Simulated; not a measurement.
# La4CuLiO8, revPBE +U: a self-consistent calculation at fixed positions

Program: an electronic-structure code (development build), plane waves with its own PAW datasets. The cell is a slab in vacuum. It was generated, and needn't be a real material.

## Input

Lengths are in Å, energies in eV and positions fractional. Keys for the starting density, mixing and convergence are left out.

```yaml
crystal:
  lattice:
    - [7.154696, 0.0, 0.0]
    - [-2.049495, -4.792148, 0.0]
    - [0.0, 0.0, 20.93699878]
  atoms:
    - { symbol: La, position: [0.726184, 0.353885, 0.59186418], spin: 0.6 }
    - { symbol: La, position: [0.261002, 0.678388, 0.59004561], spin: 0.6 }
    - { symbol: La, position: [0.743074, 0.896619, 0.45884317], spin: 0.6 }
    - { symbol: La, position: [0.278404, 0.188775, 0.47232887], spin: 0.6 }
    - { symbol: Cu, position: [0.000977, 0.02156, 0.58858485], spin: 0.67 }
    - { symbol: Li, position: [0.030118, 0.519967, 0.46045144], spin: 0.6 }
    - { symbol: O, position: [0.986668, 0.758787, 0.52963949], spin: 0.6 }
    - { symbol: O, position: [0.984378, 0.263601, 0.40597987], spin: 0.6 }
    - { symbol: O, position: [0.000445, 0.251304, 0.52889663], spin: 0.6 }
    - { symbol: O, position: [0.017092, 0.792886, 0.40692319], spin: 0.6 }
    - { symbol: O, position: [0.348759, 0.214179, 0.59118259], spin: 0.6 }
    - { symbol: O, position: [0.625142, 0.837195, 0.59402013], spin: 0.6 }
    - { symbol: O, position: [0.368001, 0.71913, 0.47321848], spin: 0.6 }
    - { symbol: O, position: [0.629463, 0.325141, 0.46560077], spin: 0.6 }
kpoints:
  mp_grid: { grid: [3, 4, 1], shift: [0.5, 0.0, 0.0] }
magnetization:
  spin_polarized: true
scf:
  occupations: { method: fermi_dirac }
  lower_state_search: "off"
hamiltonian:
  pseudopotentials: { kind: paw }
  xc: revpbe
  hubbard:
    projectors: all-electron-ortho-atomic
    sites: [{ species: Cu, l: d, u_eff: 1.13 }]
efield:
  axis: 3
  dipole_correction: true
basis:
  ecutwfc: 420
```

## Result

- Free energy: -36420.4124 eV per cell, -2601.4580 eV per atom (its zero depends on the PAW datasets)
- Valence electrons: 114
- Spin: collinear
- Total spin moment of the cell: about 1.9 μB

Electrons near each atom are the smooth valence density's integral over a sphere (radii in Å: La 1.40, Cu 1.40, Li 1.40, O 0.95). The spheres may overlap, only waves up to 11 Å⁻¹ are summed, and the values aren't ionic charges. The spin moments are the program's own, from other spheres that don't overlap.

| Atom | Electrons | Spin moment, μB |
|---|---|---|
| La 1 | 8.18 | 0.00 |
| La 2 | 8.24 | 0.00 |
| La 3 | 8.24 | 0.00 |
| La 4 | 8.26 | 0.00 |
| Cu 5 | 19.54 | 0.03 |
| Li 6 | 4.62 | 0.01 |
| O 7 | 5.71 | 0.04 |
| O 8 | 5.49 | 0.56 |
| O 9 | 5.79 | 0.02 |
| O 10 | 5.41 | 0.75 |
| O 11 | 5.58 | 0.01 |
| O 12 | 5.55 | 0.01 |
| O 13 | 5.58 | 0.07 |
| O 14 | 5.56 | 0.10 |

Eigenvalues of the Hubbard occupation matrices (spin up; spin down):

- Cu 5 3d: 0.89 0.98 0.98 0.99 0.99; 0.88 0.96 0.98 0.99 0.99

Long-wave Fourier components of the smooth valence density, as the integral over the cell of the density times exp(-iG·r), in electrons:

| h k l | d, Å | Re | Im |
|---|---|---|---|
| 0 0 1 | 20.937 | -101 | 15.9 |
| 0 0 2 | 10.469 | 68.2 | -24.7 |
| 0 0 3 | 6.979 | -27.0 | 22.9 |
| 1 0 0 | 6.578 | 24.3 | -0.84 |
| 1 0 1 | 6.276 | -20.0 | 2.06 |
| 1 0 -1 | 6.276 | -21.9 | -0.12 |
| 1 0 2 | 5.570 | 10.5 | -4.47 |
| 1 0 -2 | 5.570 | 13.9 | 1.92 |
| 0 0 4 | 5.234 | -8.54 | -11.8 |
| 1 -1 0 | 4.897 | 13.9 | 3.38 |
| 0 1 0 | 4.792 | 17.2 | -3.88 |
| 1 0 3 | 4.787 | 1.16 | 8.28 |
| 1 0 -3 | 4.787 | -3.17 | -5.03 |
| 1 -1 1 | 4.768 | -12.7 | 2.67 |

This state isn't known to be the ground state.
